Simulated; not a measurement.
# VO, PBEsol +U with spin-orbit coupling: a self-consistent calculation at fixed positions

Program: an electronic-structure code (development build), plane waves with its own PAW datasets. The cell is a known structure type with other elements put in, at an estimated volume. It was generated, and needn't be a real material.

## Input

Lengths are in Å, energies in eV and positions fractional. Keys for the starting density, mixing and convergence are left out.

```yaml
crystal:
  lattice:
    - [0.0, 2.14913308, 2.14913308]
    - [2.14913308, 0.0, 2.14913308]
    - [2.14913308, 2.14913308, 0.0]
  atoms:
    - { symbol: V, position: [0.0, 0.0, 0.0] }
    - { symbol: O, position: [0.5, 0.5, 0.5] }
kpoints:
  mp_grid: { grid: [7, 7, 7], shift: [0.0, 0.0, 0.0] }
magnetization:
  noncollinear: true
  spin_orbit: true
scf:
  occupations: { method: fermi_dirac, width: 0.0866 }
hamiltonian:
  pseudopotentials: { kind: paw_fr }
  xc: pbesol
  hubbard:
    projectors: all-electron-ortho-atomic
    sites: [{ species: V, l: d, u_eff: 7.22 }]
basis:
  ecutwfc: 420
```

## Result

- Free energy: -3441.2845 eV per cell, -1720.6422 eV per atom (its zero depends on the PAW datasets)
- Energy extrapolated to zero smearing: -3441.2722 eV per cell
- Valence electrons: 19
- k-points at the start of the run: 172 (the crystal's symmetry wasn't imposed)
- Spin: spinor wavefunctions, with every site's spin moment under 0.01 μB

Electrons near each atom are the smooth valence density's integral over a sphere (radii in Å: V 1.40, O 0.95). The spheres may overlap, only waves up to 11 Å⁻¹ are summed, and the values aren't ionic charges.

| Atom | Electrons |
|---|---|
| V 1 | 12.37 |
| O 2 | 5.78 |

Eigenvalues of the Hubbard occupation matrices (spin and orbital together):

- V 1 3d: 0.05 0.05 0.12 0.12 0.12 0.12 0.53 0.53 0.98 0.98

Long-wave Fourier components of the smooth valence density, as its integral over the cell times exp(-iG·r), in electrons:

| h k l | d, Å | Re | Im |
|---|---|---|---|
| 0 0 1 | 2.482 | 3.32 | 0.00 |
| 0 1 0 | 2.482 | 3.32 | 0.00 |
| 1 0 0 | 2.482 | 3.32 | 0.00 |
| 1 1 1 | 2.482 | 3.32 | 0.00 |
| 0 1 1 | 2.149 | 9.53 | 0.00 |
| 1 0 1 | 2.149 | 9.53 | 0.00 |
| 1 1 0 | 2.149 | 9.57 | 0.00 |
| 0 1 -1 | 1.520 | 5.72 | 0.00 |
| 1 0 -1 | 1.520 | 5.72 | 0.00 |
| 1 1 2 | 1.520 | 5.76 | 0.00 |
| 1 -1 0 | 1.520 | 5.76 | 0.00 |
| 1 2 1 | 1.520 | 5.72 | 0.00 |
| 2 1 1 | 1.520 | 5.72 | 0.00 |
| 0 1 2 | 1.296 | 1.52 | 0.00 |

A later search on this cell and these settings reached a state 1383 meV per atom lower, so the state above isn't the ground state.
